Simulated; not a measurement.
# Hg2Tb, r2SCAN +U: a self-consistent calculation at fixed positions

Program: an electronic-structure code (development build), plane waves with its own PAW datasets. The cell is a known structure type with other elements put in, then strained and with its atoms displaced. It was generated, and needn't be a real material.

## Input

Lengths are in Å, energies in eV and positions fractional. Keys for the starting density, mixing and convergence are left out.

```yaml
crystal:
  lattice:
    - [5.170367, 0.035136, 0.041518]
    - [-2.554755, 4.240977, 0.118554]
    - [0.029801, 0.115466, 3.575063]
  atoms:
    - { symbol: Hg, position: [0.300924, 0.708699, 0.534396] }
    - { symbol: Hg, position: [0.668274, 0.322963, 0.575231] }
    - { symbol: Tb, position: [0.031128, 0.989532, 0.018534] }
kpoints:
  mp_grid: { grid: [4, 4, 5], shift: [0.0, 0.0, 0.0] }
magnetization:
  spin_polarized: false
scf:
  occupations: { method: tetrahedron }
hamiltonian:
  pseudopotentials: { kind: paw }
  xc: r2scan
  hubbard:
    projectors: all-electron-ortho-atomic
    sites: [{ species: Hg, l: d, u_eff: 4.09 }]
basis:
  ecutwfc: 500
```

## Result

- Free energy: -37607.5494 eV per cell, -12535.8498 eV per atom (its zero depends on the PAW datasets)
- Valence electrons: 59
- k-points at the start of the run: 42
- Spin: not polarised

Electrons near each atom are the smooth valence density's integral over a sphere (radii in Å: Hg 1.40, Tb 1.40). The spheres may overlap, only waves up to 11 Å⁻¹ are summed, and the values aren't ionic charges.

| Atom | Electrons |
|---|---|
| Hg 1 | 18.75 |
| Hg 2 | 18.71 |
| Tb 3 | 16.73 |

Eigenvalues of the Hubbard occupation matrices (for one spin):

- Hg 1 5d: 0.99 0.99 0.99 0.99 0.99
- Hg 2 5d: 0.99 0.99 0.99 0.99 0.99

Long-wave Fourier components of the smooth valence density, as its integral over the cell times exp(-iG·r), in electrons:

| h k l | d, Å | Re | Im |
|---|---|---|---|
| 1 0 0 | 4.443 | 1.42 | -4.11 |
| 1 -1 0 | 4.392 | -8.22 | -8.22 |
| 0 1 0 | 4.252 | 3.29 | 2.06 |
| 0 0 1 | 3.569 | -13.7 | 8.05 |
| 1 0 1 | 2.849 | 17.2 | -5.08 |
| 0 1 1 | 2.825 | 21.1 | -5.33 |
| 1 -1 -1 | 2.797 | 23.3 | 5.92 |
| 1 -1 1 | 2.743 | 28.2 | -6.65 |
| 1 0 -1 | 2.720 | 21.4 | 4.23 |
| 0 1 -1 | 2.650 | 15.3 | 3.13 |
| 2 -1 0 | 2.585 | 28.4 | 1.29 |
| 1 1 0 | 2.499 | 30.7 | -1.34 |
| 1 -2 0 | 2.472 | 27.1 | 2.27 |
| 2 0 0 | 2.222 | -3.73 | -5.73 |

This state isn't known to be the ground state.
